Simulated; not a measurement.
# Ba2CaTeP6, r2SCANh: a self-consistent calculation at fixed positions

Program: an electronic-structure code (development build), plane waves with its own PAW datasets. The cell is a known structure type with other elements put in, at an estimated volume. It was generated, and needn't be a real material.

## Input

Lengths are in Å, energies in eV and positions fractional. Keys for the starting density, mixing and convergence are left out.

```yaml
crystal:
  lattice:
    - [0.0, 4.571409, 4.571409]
    - [4.571409, 0.0, 4.571409]
    - [4.571409, 4.571409, 0.0]
  atoms:
    - { symbol: Ba, position: [0.25, 0.25, 0.25] }
    - { symbol: Ba, position: [0.75, 0.75, 0.75] }
    - { symbol: Ca, position: [0.0, 0.0, 0.0] }
    - { symbol: Te, position: [0.5, 0.5, 0.5] }
    - { symbol: P, position: [0.731, 0.269, 0.269] }
    - { symbol: P, position: [0.269, 0.731, 0.269] }
    - { symbol: P, position: [0.269, 0.731, 0.731] }
    - { symbol: P, position: [0.731, 0.269, 0.731] }
    - { symbol: P, position: [0.269, 0.269, 0.731] }
    - { symbol: P, position: [0.731, 0.731, 0.269] }
kpoints:
  mp_grid: { grid: [2, 2, 2], shift: [0, 0, 0] }
magnetization:
  spin_polarized: false
scf:
  occupations: { method: gaussian, width: 0.1323 }
hamiltonian:
  pseudopotentials: { kind: paw }
  xc: r2scanh
basis:
  ecutwfc: 500
```

## Result

The hybrid ran on the mesh above. Its free energy and density were then corrected to a 4×4×4 mesh, by adding the change that an r2SCAN run showed between the two meshes.

- Free energy: -25289.2209 eV per cell, -2528.9221 eV per atom (its zero depends on the PAW datasets)
- Valence electrons: 76
- k-points at the start of the run: 3
- Spin: not polarised

Electrons near each atom are the smooth valence density's integral over a sphere (radii in Å: Ba 1.40, Ca 1.40, Te 1.40, P 1.39). The spheres may overlap, only waves up to 11 Å⁻¹ are summed, and the values aren't ionic charges.

| Atom | Electrons |
|---|---|
| Ba 1 | 7.46 |
| Ba 2 | 7.46 |
| Ca 3 | 9.24 |
| Te 4 | 16.12 |
| P 5 | 4.99 |
| P 6 | 4.99 |
| P 7 | 4.99 |
| P 8 | 4.99 |
| P 9 | 4.99 |
| P 10 | 4.99 |

Long-wave Fourier components of the smooth valence density, as its integral over the cell times exp(-iG·r), in electrons:

| h k l | d, Å | Re | Im |
|---|---|---|---|
| 0 0 1 | 5.279 | -7.58 | 0.00 |
| 0 1 0 | 5.279 | -7.58 | 0.00 |
| 1 0 0 | 5.279 | -7.58 | 0.00 |
| 1 1 1 | 5.279 | -7.58 | 0.00 |
| 0 1 1 | 4.571 | 14.5 | 0.00 |
| 1 0 1 | 4.571 | 14.5 | 0.00 |
| 1 1 0 | 4.571 | 14.5 | 0.00 |
| 0 1 -1 | 3.232 | 19.7 | 0.00 |
| 1 0 -1 | 3.232 | 19.7 | 0.00 |
| 1 1 2 | 3.232 | 19.7 | 0.00 |
| 1 2 1 | 3.232 | 19.7 | 0.00 |
| 1 -1 0 | 3.232 | 19.7 | 0.00 |
| 2 1 1 | 3.232 | 19.7 | 0.00 |
| 0 1 2 | 2.757 | -3.10 | 0.00 |

This state isn't known to be the ground state.
